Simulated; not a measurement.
# Zr4Se8S, LDA: a self-consistent calculation at fixed positions

Program: an electronic-structure code (development build), plane waves with its own PAW datasets. The cell is a crystal's, with a point defect. It was generated, and needn't be a real material.

## Input

Lengths are in Å, energies in eV and positions fractional. Keys for the starting density, mixing and convergence are left out.

```yaml
crystal:
  lattice:
    - [5.973643, 3.444377, -0.090515]
    - [-3.814234, 6.597431, 0.185202]
    - [-0.14927, 0.088144, 6.308716]
  atoms:
    - { symbol: Zr, position: [0.978045, 0.985723, 0.990071] }
    - { symbol: Zr, position: [0.981969, 0.515254, 0.021105] }
    - { symbol: Zr, position: [0.518787, 0.769379, 0.968691] }
    - { symbol: Zr, position: [0.473954, 0.247664, 0.000442] }
    - { symbol: Se, position: [0.113561, 0.25521, 0.256592] }
    - { symbol: Se, position: [0.147284, 0.741495, 0.274652] }
    - { symbol: Se, position: [0.671774, 0.972062, 0.256075] }
    - { symbol: Se, position: [0.654871, 0.496162, 0.259319] }
    - { symbol: Se, position: [0.288517, 0.522839, 0.745703] }
    - { symbol: Se, position: [0.341525, 0.99675, 0.761378] }
    - { symbol: Se, position: [0.828772, 0.283296, 0.766652] }
    - { symbol: Se, position: [0.820498, 0.723876, 0.748986] }
    - { symbol: S, position: [0.038658, 0.004866, 0.473321] }
kpoints:
  mp_grid: { grid: [3, 3, 3], shift: [0.5, 0.5, 0.5] }
magnetization:
  spin_polarized: false
scf:
  occupations: { method: fermi_dirac }
  lower_state_search: "off"
hamiltonian:
  pseudopotentials: { kind: paw }
  xc: lda
total_charge: -2
basis:
  ecutwfc: 420
```

## Result

- Free energy: -60239.1958 eV per cell, -4633.7843 eV per atom (its zero depends on the PAW datasets)
- Energy extrapolated to zero smearing: -60239.0746 eV per cell
- Valence electrons: 184
- k-points at the start of the run: 14
- Spin: not polarised

Electrons near each atom are the smooth valence density's integral over a sphere (radii in Å: Zr 1.40, Se 1.40, S 1.32). The spheres may overlap, only waves up to 11 Å⁻¹ are summed, and the values aren't ionic charges.

| Atom | Electrons |
|---|---|
| Zr 1 | 9.98 |
| Zr 2 | 10.24 |
| Zr 3 | 10.16 |
| Zr 4 | 9.88 |
| Se 5 | 15.17 |
| Se 6 | 15.08 |
| Se 7 | 15.11 |
| Se 8 | 15.07 |
| Se 9 | 15.04 |
| Se 10 | 15.25 |
| Se 11 | 15.10 |
| Se 12 | 15.23 |
| S 13 | 5.25 |

Long-wave Fourier components of the smooth valence density, as its integral over the cell times exp(-iG·r), in electrons:

| h k l | d, Å | Re | Im |
|---|---|---|---|
| 0 1 0 | 7.614 | -0.32 | 6.52 |
| 1 0 0 | 6.894 | 11.5 | 4.31 |
| 0 0 1 | 6.301 | 32.1 | 0.51 |
| 1 -1 0 | 5.111 | -2.10 | 0.68 |
| 1 1 0 | 5.110 | -3.77 | -4.91 |
| 0 1 1 | 4.974 | -3.77 | -3.96 |
| 0 1 -1 | 4.744 | 0.59 | 0.89 |
| 1 0 -1 | 4.714 | -8.34 | 9.98 |
| 1 0 1 | 4.591 | -0.95 | -1.14 |
| 1 -1 -1 | 4.074 | -7.07 | 6.96 |
| 1 1 1 | 3.994 | -4.47 | -4.29 |
| 1 1 -1 | 3.945 | -10.9 | 4.60 |
| 1 -1 1 | 3.872 | 0.71 | -7.40 |
| 0 2 0 | 3.807 | 4.24 | 3.70 |

This state isn't known to be the ground state.
